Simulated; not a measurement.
# Ba2CuBrO2, PBE +U: a self-consistent calculation at fixed positions

Program: an electronic-structure code (development build), plane waves with its own PAW datasets. The cell is strained, with displaced atoms. It was generated, and needn't be a real material.

## Input

Lengths are in Å, energies in eV and positions fractional. Keys for the starting density, mixing and convergence are left out.

```yaml
crystal:
  lattice:
    - [4.368752, -0.060791, 0.040389]
    - [-2.237023, 3.863498, -0.035853]
    - [-2.109413, 1.266684, 9.706563]
  atoms:
    - { symbol: Ba, position: [0.711326, 0.22211, 0.215421] }
    - { symbol: Ba, position: [0.293992, 0.781439, 0.748337] }
    - { symbol: Cu, position: [0.485786, 0.492289, 0.519449] }
    - { symbol: Br, position: [0.005584, 0.994961, 0.00085] }
    - { symbol: O, position: [0.469516, 0.597355, 0.320727] }
    - { symbol: O, position: [0.549872, 0.41825, 0.697173] }
kpoints:
  mp_grid: { grid: [5, 5, 2], shift: [0.0, 0.5, 0.0] }
magnetization:
  spin_polarized: false
scf:
  occupations: { method: cold, width: 0.0546 }
hamiltonian:
  pseudopotentials: { kind: paw }
  xc: pbe
  hubbard:
    projectors: all-electron-ortho-atomic
    sites: [{ species: Cu, l: d, u_eff: 3.66 }]
basis:
  ecutwfc: 420
```

## Result

- Free energy: -22448.6126 eV per cell, -3741.4354 eV per atom (its zero depends on the PAW datasets)
- Energy extrapolated to zero smearing: -22448.6126 eV per cell
- Valence electrons: 58
- k-points at the start of the run: 26
- Spin: not polarised

Electrons near each atom are the smooth valence density's integral over a sphere (radii in Å: Ba 1.40, Cu 1.40, Br 1.40, O 0.95). The spheres may overlap, only waves up to 11 Å⁻¹ are summed, and the values aren't ionic charges.

| Atom | Electrons |
|---|---|
| Ba 1 | 7.37 |
| Ba 2 | 7.40 |
| Cu 3 | 19.12 |
| Br 4 | 6.13 |
| O 5 | 5.56 |
| O 6 | 5.71 |

Eigenvalues of the Hubbard occupation matrices (for one spin):

- Cu 3 3d: 0.86 0.99 0.99 1.00 1.00

Long-wave Fourier components of the smooth valence density, as its integral over the cell times exp(-iG·r), in electrons:

| h k l | d, Å | Re | Im |
|---|---|---|---|
| 0 0 1 | 9.730 | -14.5 | 2.65 |
| 0 0 2 | 4.865 | 1.55 | -6.00 |
| 0 1 0 | 3.803 | -18.8 | -0.21 |
| 1 -1 -1 | 3.797 | -21.6 | -3.23 |
| 1 -1 0 | 3.732 | 17.3 | 0.33 |
| 1 0 0 | 3.725 | -24.1 | -0.92 |
| 0 1 1 | 3.699 | 19.0 | -2.89 |
| 1 0 -1 | 3.622 | 16.1 | 4.36 |
| 0 1 -1 | 3.404 | 25.3 | 1.66 |
| 1 -1 -2 | 3.370 | 26.4 | 2.20 |
| 1 0 1 | 3.352 | 27.7 | -0.05 |
| 0 0 3 | 3.244 | -4.38 | 3.00 |
| 1 -1 1 | 3.239 | -9.06 | 0.55 |
| 0 1 2 | 3.192 | -12.1 | 1.98 |

This state isn't known to be the ground state.
